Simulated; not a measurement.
# Nb2S8Ag2Rb4, BLYP: a self-consistent calculation at fixed positions

Program: an electronic-structure code (development build), plane waves with its own PAW datasets. The cell is a slab in vacuum. It was generated, and needn't be a real material.

## Input

Lengths are in Å, energies in eV and positions fractional. Keys for the starting density, mixing and convergence are left out.

```yaml
crystal:
  lattice:
    - [7.519655, 0.0, 0.0]
    - [1.540757, -12.336127, 0.0]
    - [0.0, 0.0, 13.583346]
  atoms:
    - { symbol: Nb, position: [0.218038, 0.247017, 0.031122] }
    - { symbol: Nb, position: [0.507195, 0.667904, 0.332627] }
    - { symbol: S, position: [0.956459, 0.337609, 0.127968] }
    - { symbol: S, position: [0.420473, 0.357233, 0.032799] }
    - { symbol: S, position: [0.328376, 0.098915, 0.1397] }
    - { symbol: S, position: [0.847165, 0.060573, 0.297237] }
    - { symbol: S, position: [0.747011, 0.580479, 0.273037] }
    - { symbol: S, position: [0.271964, 0.556969, 0.365006] }
    - { symbol: S, position: [0.339716, 0.808598, 0.23209] }
    - { symbol: S, position: [0.900344, 0.860168, 0.097273] }
    - { symbol: Ag, position: [0.043986, 0.202046, 0.246085] }
    - { symbol: Ag, position: [0.638121, 0.731873, 0.145759] }
    - { symbol: Rb, position: [0.554863, 0.325825, 0.283301] }
    - { symbol: Rb, position: [0.756009, 0.097787, 0.019525] }
    - { symbol: Rb, position: [0.161409, 0.58144, 0.119627] }
    - { symbol: Rb, position: [0.995714, 0.808512, 0.361525] }
kpoints:
  mp_grid: { grid: [3, 2, 1], shift: [0.0, 0.5, 0.0] }
magnetization:
  spin_polarized: false
scf:
  occupations: { method: fermi_dirac }
  lower_state_search: "off"
hamiltonian:
  pseudopotentials: { kind: paw }
  xc: blyp
basis:
  ecutwfc: 420
```

## Result

- Free energy: -44721.7526 eV per cell, -2795.1095 eV per atom (its zero depends on the PAW datasets)
- Energy extrapolated to zero smearing: -44721.5146 eV per cell
- Valence electrons: 148
- k-points at the start of the run: 3
- Spin: not polarised

Electrons near each atom are the smooth valence density's integral over a sphere (radii in Å: Nb 1.40, S 1.32, Ag 1.40, Rb 1.40). The spheres may overlap, only waves up to 11 Å⁻¹ are summed, and the values aren't ionic charges.

| Atom | Electrons |
|---|---|
| Nb 1 | 11.33 |
| Nb 2 | 11.43 |
| S 3 | 5.28 |
| S 4 | 5.41 |
| S 5 | 5.17 |
| S 6 | 5.04 |
| S 7 | 5.47 |
| S 8 | 5.22 |
| S 9 | 5.21 |
| S 10 | 5.01 |
| Ag 11 | 18.02 |
| Ag 12 | 17.93 |
| Rb 13 | 7.42 |
| Rb 14 | 7.43 |
| Rb 15 | 7.43 |
| Rb 16 | 7.44 |

Long-wave Fourier components of the smooth valence density, as its integral over the cell times exp(-iG·r), in electrons:

| h k l | d, Å | Re | Im |
|---|---|---|---|
| 0 0 1 | 13.583 | 37.7 | -103 |
| 0 1 0 | 12.336 | -4.91 | -1.47 |
| 0 1 1 | 9.132 | 13.1 | -12.2 |
| 0 1 -1 | 9.132 | -1.81 | -23.1 |
| 1 0 0 | 7.462 | 2.99 | -0.86 |
| 0 0 2 | 6.792 | -27.3 | -20.3 |
| 1 1 0 | 6.767 | -2.44 | -15.1 |
| 1 0 1 | 6.540 | 4.18 | -4.61 |
| 1 0 -1 | 6.540 | -1.89 | 1.36 |
| 0 2 0 | 6.168 | -46.1 | -23.2 |
| 1 -1 0 | 6.061 | 37.2 | 32.2 |
| 1 1 1 | 6.057 | -46.9 | -2.43 |
| 1 1 -1 | 6.057 | 0.57 | 3.64 |
| 0 1 2 | 5.950 | -0.81 | -12.9 |

This state isn't known to be the ground state.
